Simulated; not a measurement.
# Nb3RhCr4N4, r2SCAN: a self-consistent calculation at fixed positions

Program: an electronic-structure code (development build), plane waves with its own PAW datasets. The cell is a crystal's, with a point defect. It was generated, and needn't be a real material.

## Input

Lengths are in Å, energies in eV and positions fractional. Keys for the starting density, mixing and convergence are left out.

```yaml
crystal:
  lattice:
    - [4.20831, 0.024463, -0.135072]
    - [0.024463, 4.235246, 0.085192]
    - [-0.232111, 0.146395, 7.203029]
  atoms:
    - { symbol: Nb, position: [0.002678, 0.517317, 0.675036] }
    - { symbol: Rh, position: [0.496686, 0.999485, 0.673894] }
    - { symbol: Nb, position: [0.008632, 0.015019, 0.325855] }
    - { symbol: Nb, position: [0.501348, 0.489194, 0.326096] }
    - { symbol: Cr, position: [0.002638, 0.999734, 0.922987] }
    - { symbol: Cr, position: [0.490691, 0.496578, 0.91355] }
    - { symbol: Cr, position: [0.997472, 0.500169, 0.096847] }
    - { symbol: Cr, position: [0.495992, 0.999475, 0.095848] }
    - { symbol: "N", position: [0.004392, 0.004867, 0.618053] }
    - { symbol: "N", position: [0.501959, 0.502893, 0.631463] }
    - { symbol: "N", position: [0.989906, 0.500712, 0.370682] }
    - { symbol: "N", position: [0.502921, 0.007307, 0.374015] }
kpoints:
  mp_grid: { grid: [4, 4, 3], shift: [0.0, 0.0, 0.0] }
magnetization:
  spin_polarized: false
scf:
  occupations: { method: fermi_dirac }
  lower_state_search: "off"
hamiltonian:
  pseudopotentials: { kind: paw }
  xc: r2scan
basis:
  ecutwfc: 500
```

## Result

- Free energy: -35181.4076 eV per cell, -2931.7840 eV per atom (its zero depends on the PAW datasets)
- Energy extrapolated to zero smearing: -35181.3410 eV per cell
- Valence electrons: 132
- k-points at the start of the run: 26
- Spin: not polarised

Electrons near each atom are the smooth valence density's integral over a sphere (radii in Å: Nb 1.40, Rh 1.40, Cr 1.40, N 1.02). The spheres may overlap, only waves up to 11 Å⁻¹ are summed, and the values aren't ionic charges.

| Atom | Electrons |
|---|---|
| Nb 1 | 11.79 |
| Rh 2 | 16.69 |
| Nb 3 | 12.00 |
| Nb 4 | 11.95 |
| Cr 5 | 13.81 |
| Cr 6 | 13.90 |
| Cr 7 | 14.13 |
| Cr 8 | 14.09 |
| N 9 | 5.10 |
| N 10 | 5.12 |
| N 11 | 5.25 |
| N 12 | 5.21 |

Long-wave Fourier components of the smooth valence density, as its integral over the cell times exp(-iG·r), in electrons:

| h k l | d, Å | Re | Im |
|---|---|---|---|
| 0 0 1 | 7.187 | 8.04 | 1.51 |
| 0 1 0 | 4.232 | 4.20 | -0.86 |
| 1 0 0 | 4.202 | -4.17 | -1.54 |
| 1 0 -1 | 3.734 | 1.45 | 3.90 |
| 0 1 1 | 3.714 | -3.92 | 3.21 |
| 0 0 2 | 3.594 | -3.02 | -5.00 |
| 0 1 -1 | 3.583 | 0.07 | -2.80 |
| 1 0 1 | 3.529 | 2.70 | -5.06 |
| 1 1 0 | 3.002 | -4.04 | -0.08 |
| 1 -1 0 | 2.962 | -3.96 | -1.50 |
| 1 0 -2 | 2.822 | 3.23 | -2.63 |
| 1 -1 -1 | 2.813 | 2.55 | -1.88 |
| 0 1 2 | 2.796 | 1.23 | -3.68 |
| 1 1 -1 | 2.787 | 3.78 | -2.11 |

This state isn't known to be the ground state.
